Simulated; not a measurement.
# Pt, PBE: a self-consistent calculation at fixed positions

Program: an electronic-structure code (development build), plane waves with its own PAW datasets. The cell is a known structure type with other elements put in, then strained and with its atoms displaced. It was generated, and needn't be a real material.

## Input

Lengths are in Å, energies in eV and positions fractional. Keys for the starting density, mixing and convergence are left out.

```yaml
crystal:
  lattice:
    - [-0.016308, 2.054027, 2.058823]
    - [2.048161, 0.003054, 2.039461]
    - [2.051677, 2.038182, -0.000463]
  atoms:
    - { symbol: Pt, position: [0.016063, 0.997868, 0.95686] }
kpoints:
  mp_grid: { grid: [7, 7, 7], shift: [0.5, 0.0, 0.5] }
magnetization:
  spin_polarized: false
scf:
  occupations: { method: fermi_dirac }
  lower_state_search: "off"
hamiltonian:
  pseudopotentials: { kind: paw }
  xc: pbe
basis:
  ecutwfc: 420
```

## Result

- Free energy: -12522.9551 eV per cell, -12522.9551 eV per atom (its zero depends on the PAW datasets)
- Energy extrapolated to zero smearing: -12522.9242 eV per cell
- Valence electrons: 18
- k-points at the start of the run: 172
- Spin: not polarised

Electrons near each atom are the smooth valence density's integral over a sphere (radii in Å: Pt 1.40). The spheres may overlap, only waves up to 11 Å⁻¹ are summed, and the values aren't ionic charges.

| Atom | Electrons |
|---|---|
| Pt 1 | 16.79 |

Long-wave Fourier components of the smooth valence density, as its integral over the cell times exp(-iG·r), in electrons:

| h k l | d, Å | Re | Im |
|---|---|---|---|
| 1 0 0 | 2.388 | 8.29 | -0.84 |
| 0 0 1 | 2.363 | 7.92 | 2.20 |
| 1 1 1 | 2.363 | 8.08 | 1.50 |
| 0 1 0 | 2.358 | 8.20 | 0.11 |
| 0 1 1 | 2.058 | 6.43 | 1.88 |
| 1 1 0 | 2.049 | 6.63 | -0.58 |
| 1 0 1 | 2.045 | 6.51 | 1.12 |
| 1 0 -1 | 1.459 | 2.88 | -1.13 |
| 1 -1 0 | 1.455 | 3.05 | -0.35 |
| 2 1 1 | 1.454 | 3.05 | 0.25 |
| 1 1 2 | 1.446 | 2.71 | 1.32 |
| 1 2 1 | 1.445 | 2.95 | 0.59 |
| 0 1 -1 | 1.441 | 2.88 | -0.76 |
| 1 -1 -1 | 1.246 | 1.63 | -0.66 |

This state isn't known to be the ground state.
